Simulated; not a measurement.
# Si4La4Ca4, PBE: a self-consistent calculation at fixed positions

Program: an electronic-structure code (development build), plane waves with its own PAW datasets. The cell is a known structure type with other elements put in, then strained and with its atoms displaced. It was generated, and needn't be a real material.

## Input

Lengths are in Å, energies in eV and positions fractional. Keys for the starting density, mixing and convergence are left out.

```yaml
crystal:
  lattice:
    - [8.005634, -0.03014, -0.029642]
    - [-0.018378, 4.771823, 0.0126]
    - [-0.033525, 0.02337, 8.885959]
  atoms:
    - { symbol: Si, position: [0.259941, 0.224599, 0.405778] }
    - { symbol: Si, position: [0.227453, 0.834251, 0.914912] }
    - { symbol: Si, position: [0.751107, 0.227308, 0.092298] }
    - { symbol: Si, position: [0.734116, 0.738885, 0.577562] }
    - { symbol: La, position: [0.021712, 0.245913, 0.664609] }
    - { symbol: La, position: [0.502533, 0.7435, 0.203566] }
    - { symbol: La, position: [0.538385, 0.291692, 0.823889] }
    - { symbol: La, position: [0.948784, 0.590762, 0.30106] }
    - { symbol: Ca, position: [0.165943, 0.222476, 0.049757] }
    - { symbol: Ca, position: [0.34732, 0.689827, 0.530299] }
    - { symbol: Ca, position: [0.646706, 0.141828, 0.434899] }
    - { symbol: Ca, position: [0.83578, 0.707859, 0.922928] }
kpoints:
  mp_grid: { grid: [3, 4, 2], shift: [0.0, 0.5, 0.0] }
magnetization:
  spin_polarized: false
scf:
  occupations: { method: fermi_dirac }
  lower_state_search: "off"
hamiltonian:
  pseudopotentials: { kind: paw }
  xc: pbe
basis:
  ecutwfc: 420
```

## Result

- Free energy: -34812.4163 eV per cell, -2901.0347 eV per atom (its zero depends on the PAW datasets)
- Energy extrapolated to zero smearing: -34812.2219 eV per cell
- Valence electrons: 100
- k-points at the start of the run: 12
- Spin: not polarised

Electrons near each atom are the smooth valence density's integral over a sphere (radii in Å: Si 1.40, La 1.40, Ca 1.40). The spheres may overlap, only waves up to 11 Å⁻¹ are summed, and the values aren't ionic charges.

| Atom | Electrons |
|---|---|
| Si 1 | 3.27 |
| Si 2 | 3.26 |
| Si 3 | 3.28 |
| Si 4 | 3.29 |
| La 5 | 8.20 |
| La 6 | 8.24 |
| La 7 | 8.21 |
| La 8 | 8.24 |
| Ca 9 | 8.73 |
| Ca 10 | 8.63 |
| Ca 11 | 8.74 |
| Ca 12 | 8.56 |

Long-wave Fourier components of the smooth valence density, as its integral over the cell times exp(-iG·r), in electrons:

| h k l | d, Å | Re | Im |
|---|---|---|---|
| 0 0 1 | 8.886 | -1.51 | -2.42 |
| 1 0 0 | 8.005 | -1.81 | 3.82 |
| 1 0 -1 | 5.970 | 4.97 | -1.79 |
| 1 0 1 | 5.926 | 5.57 | 2.85 |
| 0 1 0 | 4.772 | -4.58 | -2.32 |
| 0 0 2 | 4.443 | 8.56 | 4.37 |
| 0 1 1 | 4.213 | 6.65 | -0.50 |
| 0 1 -1 | 4.195 | -6.83 | -1.71 |
| 1 -1 0 | 4.112 | -1.36 | 3.28 |
| 1 1 0 | 4.085 | -7.23 | -3.92 |
| 2 0 0 | 4.003 | 2.35 | -1.85 |
| 1 0 -2 | 3.897 | 9.23 | -1.21 |
| 1 0 2 | 3.873 | -10.5 | -8.09 |
| 1 -1 -1 | 3.744 | 10.5 | -16.7 |

This state isn't known to be the ground state.
